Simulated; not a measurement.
# Er2Mg4, PBE: a self-consistent calculation at fixed positions

Program: an electronic-structure code (development build), plane waves with its own PAW datasets. The cell is a known structure type with other elements put in, at an estimated volume. It was generated, and needn't be a real material.

## Input

Lengths are in Å, energies in eV and positions fractional. Keys for the starting density, mixing and convergence are left out.

```yaml
crystal:
  lattice:
    - [0.0, 3.77117, 3.77117]
    - [3.77117, 0.0, 3.77117]
    - [3.77117, 3.77117, 0.0]
  atoms:
    - { symbol: Er, position: [0.0, 0.0, 0.0] }
    - { symbol: Er, position: [0.25, 0.25, 0.25] }
    - { symbol: Mg, position: [0.625, 0.625, 0.625] }
    - { symbol: Mg, position: [0.125, 0.625, 0.625] }
    - { symbol: Mg, position: [0.625, 0.625, 0.125] }
    - { symbol: Mg, position: [0.625, 0.125, 0.625] }
kpoints:
  mp_grid: { grid: [4, 4, 4], shift: [0.0, 0.0, 0.0] }
magnetization:
  spin_polarized: false
scf:
  occupations: { method: fermi_dirac }
  lower_state_search: "off"
hamiltonian:
  pseudopotentials: { kind: paw }
  xc: pbe
basis:
  ecutwfc: 420
```

## Result

- Free energy: -31864.7463 eV per cell, -5310.7911 eV per atom (its zero depends on the PAW datasets)
- Energy extrapolated to zero smearing: -31864.2731 eV per cell
- Valence electrons: 84
- k-points at the start of the run: 8
- Spin: not polarised

Electrons near each atom are the smooth valence density's integral over a sphere (radii in Å: Er 1.40, Mg 1.40). The spheres may overlap, only waves up to 11 Å⁻¹ are summed, and the values aren't ionic charges.

| Atom | Electrons |
|---|---|
| Er 1 | 20.27 |
| Er 2 | 20.27 |
| Mg 3 | 9.43 |
| Mg 4 | 9.43 |
| Mg 5 | 9.43 |
| Mg 6 | 9.43 |

Long-wave Fourier components of the smooth valence density, as its integral over the cell times exp(-iG·r), in electrons:

| h k l | d, Å | Re | Im |
|---|---|---|---|
| 0 0 1 | 4.355 | 5.94 | -5.94 |
| 0 1 0 | 4.355 | 5.94 | -5.94 |
| 1 0 0 | 4.355 | 5.94 | -5.94 |
| 1 1 1 | 4.355 | 5.94 | 5.94 |
| 0 1 -1 | 2.667 | 26.7 | 0.00 |
| 1 0 -1 | 2.667 | 26.7 | 0.00 |
| 1 1 2 | 2.667 | 26.7 | 0.00 |
| 1 -1 0 | 2.667 | 26.7 | 0.00 |
| 1 2 1 | 2.667 | 26.7 | 0.00 |
| 2 1 1 | 2.667 | 26.7 | 0.00 |
| 0 1 2 | 2.274 | 20.5 | 20.5 |
| 0 2 1 | 2.274 | 20.5 | 20.5 |
| 1 0 2 | 2.274 | 20.5 | 20.5 |
| 1 -1 1 | 2.274 | 20.5 | -20.5 |

This state isn't known to be the ground state.
